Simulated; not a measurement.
# Ni3Se, a composed functional: a self-consistent calculation at fixed positions

Program: an electronic-structure code (development build), plane waves with its own PAW datasets. The cell is a crystal's, with a point defect. It was generated, and needn't be a real material.

## Input

Lengths are in Å, energies in eV and positions fractional. Keys for the starting density, mixing and convergence are left out.

```yaml
crystal:
  lattice:
    - [2.892091, 1.692662, 2.352467]
    - [-2.860472, 1.668147, 2.330679]
    - [-0.005422, -3.345601, 2.330619]
  atoms:
    - { symbol: Ni, position: [0.247328, 0.750423, 0.008033] }
    - { symbol: Ni, position: [0.001394, 0.261914, 0.753163] }
    - { symbol: Ni, position: [0.750987, 0.001638, 0.247432] }
    - { symbol: Se, position: [0.263912, 0.265054, 0.269702] }
kpoints:
  mp_grid: { grid: [5, 5, 5], shift: [0.0, 0.5, 0.5] }
magnetization:
  spin_polarized: false
scf:
  occupations: { method: fermi_dirac, width: 0.0395 }
  lower_state_search: "off"
hamiltonian:
  pseudopotentials: { kind: paw }
  xc: { exchange: { rpbe: 0.35, pbe: 0.65 }, correlation: lda }
basis:
  ecutwfc: 420
```

## Result

- Free energy: -23124.1497 eV per cell, -5781.0374 eV per atom (its zero depends on the PAW datasets)
- Energy extrapolated to zero smearing: -23124.1393 eV per cell
- Valence electrons: 70
- k-points at the start of the run: 63
- Spin: not polarised

Electrons near each atom are the smooth valence density's integral over a sphere (radii in Å: Ni 1.38, Se 1.40). The spheres may overlap, only waves up to 11 Å⁻¹ are summed, and the values aren't ionic charges.

| Atom | Electrons |
|---|---|
| Ni 1 | 17.77 |
| Ni 2 | 17.73 |
| Ni 3 | 17.73 |
| Se 4 | 15.48 |

Long-wave Fourier components of the smooth valence density, as its integral over the cell times exp(-iG·r), in electrons:

| h k l | d, Å | Re | Im |
|---|---|---|---|
| 1 0 0 | 4.094 | 14.6 | -12.8 |
| 0 0 1 | 4.077 | 14.3 | -13.4 |
| 0 1 0 | 4.049 | 13.0 | -12.7 |
| 1 0 -1 | 2.906 | -1.74 | -26.1 |
| 0 1 -1 | 2.885 | -3.07 | 27.8 |
| 1 1 0 | 2.882 | 2.09 | 2.23 |
| 1 -1 0 | 2.876 | -3.74 | 26.5 |
| 1 0 1 | 2.872 | 2.99 | 2.42 |
| 0 1 1 | 2.861 | 3.79 | 1.07 |
| 1 1 -1 | 2.369 | -12.5 | -7.03 |
| 1 -1 -1 | 2.353 | -13.1 | 9.18 |
| 1 -1 1 | 2.347 | -12.9 | -8.79 |
| 1 1 1 | 2.338 | 38.1 | 6.84 |
| 2 0 0 | 2.047 | -18.6 | 0.87 |

This state isn't known to be the ground state.
